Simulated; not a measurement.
# Bi2CdSnTe4, a composed functional: a self-consistent calculation at fixed positions

Program: an electronic-structure code (development build), plane waves with its own PAW datasets. The cell is a known structure type with other elements put in, at an estimated volume. It was generated, and needn't be a real material.

## Input

Lengths are in Å, energies in eV and positions fractional. Keys for the starting density, mixing and convergence are left out.

```yaml
crystal:
  lattice:
    - [-4.266741, 4.266741, 3.655015]
    - [4.266741, -4.266741, 3.655015]
    - [4.266741, 4.266741, -3.655015]
  atoms:
    - { symbol: Bi, position: [0.5, 0.0, 0.5] }
    - { symbol: Bi, position: [0.0, 0.5, 0.5] }
    - { symbol: Cd, position: [0.5, 0.5, 0.0] }
    - { symbol: Sn, position: [0.0, 0.0, 0.0] }
    - { symbol: Te, position: [0.42166, 0.42166, 0.36418] }
    - { symbol: Te, position: [0.57834, 0.94252, 0.0] }
    - { symbol: Te, position: [0.05748, 0.05748, 0.63582] }
    - { symbol: Te, position: [0.94252, 0.57834, 0.0] }
kpoints:
  mp_grid: { grid: [2, 2, 2], shift: [0, 0, 0] }
magnetization:
  spin_polarized: false
scf:
  occupations: { method: fermi_dirac }
hamiltonian:
  pseudopotentials: { kind: paw }
  xc:
    exchange: hjs_pbesol
    correlation: pbesol
    exx: { coeff: 0.23, omega: 0.264 }
basis:
  ecutwfc: 420
```

## Result

The hybrid ran on the mesh above. Its free energy and density were then corrected to a 3×3×3 mesh, by adding the change that a PBEsol run showed between the two meshes.

- Free energy: -66440.2798 eV per cell, -8305.0350 eV per atom (its zero depends on the PAW datasets)
- Valence electrons: 128
- k-points at the start of the run: 4
- Spin: not polarised

Electrons near each atom are the smooth valence density's integral over a sphere (radii in Å: Bi 1.40, Cd 1.40, Sn 1.40, Te 1.40). The spheres may overlap, only waves up to 11 Å⁻¹ are summed, and the values aren't ionic charges.

| Atom | Electrons |
|---|---|
| Bi 1 | 12.58 |
| Bi 2 | 12.58 |
| Cd 3 | 18.66 |
| Sn 4 | 12.20 |
| Te 5 | 14.03 |
| Te 6 | 14.03 |
| Te 7 | 14.03 |
| Te 8 | 14.03 |

Long-wave Fourier components of the smooth valence density, as its integral over the cell times exp(-iG·r), in electrons:

| h k l | d, Å | Re | Im |
|---|---|---|---|
| 0 0 1 | 6.034 | 14.2 | 0.00 |
| 1 -1 0 | 6.034 | 14.2 | 0.00 |
| 0 1 0 | 5.552 | -4.54 | 0.00 |
| 0 1 -1 | 5.552 | -4.54 | 0.00 |
| 1 0 0 | 5.552 | -4.54 | 0.00 |
| 1 0 -1 | 5.552 | -4.54 | 0.00 |
| 1 -1 -1 | 4.267 | 16.0 | 0.00 |
| 1 -1 1 | 4.267 | 16.0 | 0.00 |
| 1 1 -1 | 3.655 | -0.15 | 0.00 |
| 2 -1 -1 | 3.383 | -6.27 | -28.3 |
| 0 1 1 | 3.383 | -6.27 | 28.3 |
| 0 1 -2 | 3.383 | -6.27 | 28.3 |
| 1 0 -2 | 3.383 | -6.27 | 28.3 |
| 1 -2 0 | 3.383 | -6.27 | 28.3 |

This state isn't known to be the ground state.
